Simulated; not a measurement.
# KLaSb2, r2SCAN0: a self-consistent calculation at fixed positions

Program: an electronic-structure code (development build), plane waves with its own PAW datasets. The cell is a known structure type with other elements put in, at an estimated volume. It was generated, and needn't be a real material.

## Input

Lengths are in Å, energies in eV and positions fractional. Keys for the starting density, mixing and convergence are left out.

```yaml
crystal:
  lattice:
    - [4.291411, 0.0, 0.0]
    - [-2.145706, 3.716477, 0.0]
    - [-2.145706, 1.238826, 7.725451]
  atoms:
    - { symbol: K, position: [0.0, 0.0, 0.0] }
    - { symbol: La, position: [0.5, 0.5, 0.5] }
    - { symbol: Sb, position: [0.23463, 0.76537, 0.70389] }
    - { symbol: Sb, position: [0.76537, 0.23463, 0.29611] }
kpoints:
  mp_grid: { grid: [3, 3, 2], shift: [0, 0, 0] }
magnetization:
  spin_polarized: false
scf:
  occupations: { method: fermi_dirac }
hamiltonian:
  pseudopotentials: { kind: paw }
  xc: r2scan0
basis:
  ecutwfc: 500
```

## Result

The hybrid ran on the mesh above. Its free energy and density were then corrected to a 5×5×3 mesh, by adding the change that an r2SCAN run showed between the two meshes.

- Free energy: -20806.3710 eV per cell, -5201.5928 eV per atom (its zero depends on the PAW datasets)
- Valence electrons: 50
- k-points at the start of the run: 8
- Spin: not polarised

Electrons near each atom are the smooth valence density's integral over a sphere (radii in Å: K 1.40, La 1.40, Sb 1.40). The spheres may overlap, only waves up to 11 Å⁻¹ are summed, and the values aren't ionic charges.

| Atom | Electrons |
|---|---|
| K 1 | 7.89 |
| La 2 | 8.43 |
| Sb 3 | 13.29 |
| Sb 4 | 13.29 |

Long-wave Fourier components of the smooth valence density, as its integral over the cell times exp(-iG·r), in electrons:

| h k l | d, Å | Re | Im |
|---|---|---|---|
| 0 0 1 | 7.726 | -9.01 | 0.00 |
| 0 0 2 | 3.863 | -6.07 | 0.00 |
| 0 1 0 | 3.670 | 2.58 | 0.00 |
| 1 0 0 | 3.670 | 2.58 | 0.00 |
| 1 -1 -1 | 3.670 | 2.58 | 0.00 |
| 0 1 1 | 3.539 | -8.98 | 0.00 |
| 1 0 -1 | 3.539 | -8.98 | 0.00 |
| 1 -1 0 | 3.539 | -8.98 | 0.00 |
| 1 0 1 | 3.128 | 26.5 | 0.00 |
| 1 -1 -2 | 3.128 | 26.5 | 0.00 |
| 0 1 -1 | 3.128 | 26.5 | 0.00 |
| 1 -1 1 | 2.900 | 9.18 | 0.00 |
| 0 1 2 | 2.900 | 9.18 | 0.00 |
| 1 0 -2 | 2.900 | 9.18 | 0.00 |

This state isn't known to be the ground state.
